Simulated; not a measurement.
# Pt2Eu2Bi4, r2SCAN: a self-consistent calculation at fixed positions

Program: an electronic-structure code (development build), plane waves with its own PAW datasets. The cell is a known structure type with other elements put in, at an estimated volume. It was generated, and needn't be a real material.

## Input

Lengths are in Å, energies in eV and positions fractional. Keys for the starting density, mixing and convergence are left out.

```yaml
crystal:
  lattice:
    - [4.560744, 0.0, 0.0]
    - [2.280372, -5.501556, 0.0]
    - [0.0, 0.0, -8.289232]
  atoms:
    - { symbol: Pt, position: [0.28306, 0.43388, 0.75] }
    - { symbol: Pt, position: [0.71694, 0.56612, 0.25] }
    - { symbol: Eu, position: [0.56698, 0.86604, 0.75] }
    - { symbol: Eu, position: [0.43302, 0.13396, 0.25] }
    - { symbol: Bi, position: [0.14403, 0.71194, 0.44878] }
    - { symbol: Bi, position: [0.85597, 0.28806, 0.94878] }
    - { symbol: Bi, position: [0.85597, 0.28806, 0.55122] }
    - { symbol: Bi, position: [0.14403, 0.71194, 0.05122] }
kpoints:
  mp_grid: { grid: [4, 3, 2], shift: [0.0, 0.5, 0.5] }
magnetization:
  spin_polarized: false
scf:
  occupations: { method: fermi_dirac, width: 0.0238 }
hamiltonian:
  pseudopotentials: { kind: paw }
  xc: r2scan
basis:
  ecutwfc: 500
```

## Result

- Free energy: -92267.3733 eV per cell, -11533.4217 eV per atom (its zero depends on the PAW datasets)
- Energy extrapolated to zero smearing: -92267.3556 eV per cell
- Valence electrons: 130
- k-points at the start of the run: 12 (the crystal's symmetry wasn't imposed)
- Spin: not polarised

Electrons near each atom are the smooth valence density's integral over a sphere (radii in Å: Pt 1.40, Eu 1.40, Bi 1.40). The spheres may overlap, only waves up to 11 Å⁻¹ are summed, and the values aren't ionic charges.

| Atom | Electrons |
|---|---|
| Pt 1 | 17.01 |
| Pt 2 | 17.01 |
| Eu 3 | 14.70 |
| Eu 4 | 14.70 |
| Bi 5 | 12.91 |
| Bi 6 | 12.91 |
| Bi 7 | 12.91 |
| Bi 8 | 12.91 |

Long-wave Fourier components of the smooth valence density, as its integral over the cell times exp(-iG·r), in electrons:

| h k l | d, Å | Re | Im |
|---|---|---|---|
| 0 1 0 | 5.502 | -21.2 | 0.00 |
| 0 1 1 | 4.584 | 6.20 | 0.00 |
| 0 1 -1 | 4.584 | -6.20 | 0.00 |
| 1 0 0 | 4.213 | -1.96 | 0.00 |
| 1 1 0 | 4.213 | -1.97 | 0.00 |
| 0 0 2 | 4.145 | -18.4 | 0.01 |
| 1 0 1 | 3.756 | 6.51 | 0.00 |
| 1 0 -1 | 3.756 | -6.51 | 0.00 |
| 1 1 1 | 3.756 | -6.51 | 0.00 |
| 1 1 -1 | 3.756 | 6.51 | 0.00 |
| 0 1 2 | 3.310 | 1.37 | 0.01 |
| 0 1 -2 | 3.310 | 1.37 | -0.01 |
| 1 0 2 | 2.955 | 37.2 | 0.00 |
| 1 0 -2 | 2.955 | 37.2 | 0.00 |

This state isn't known to be the ground state.
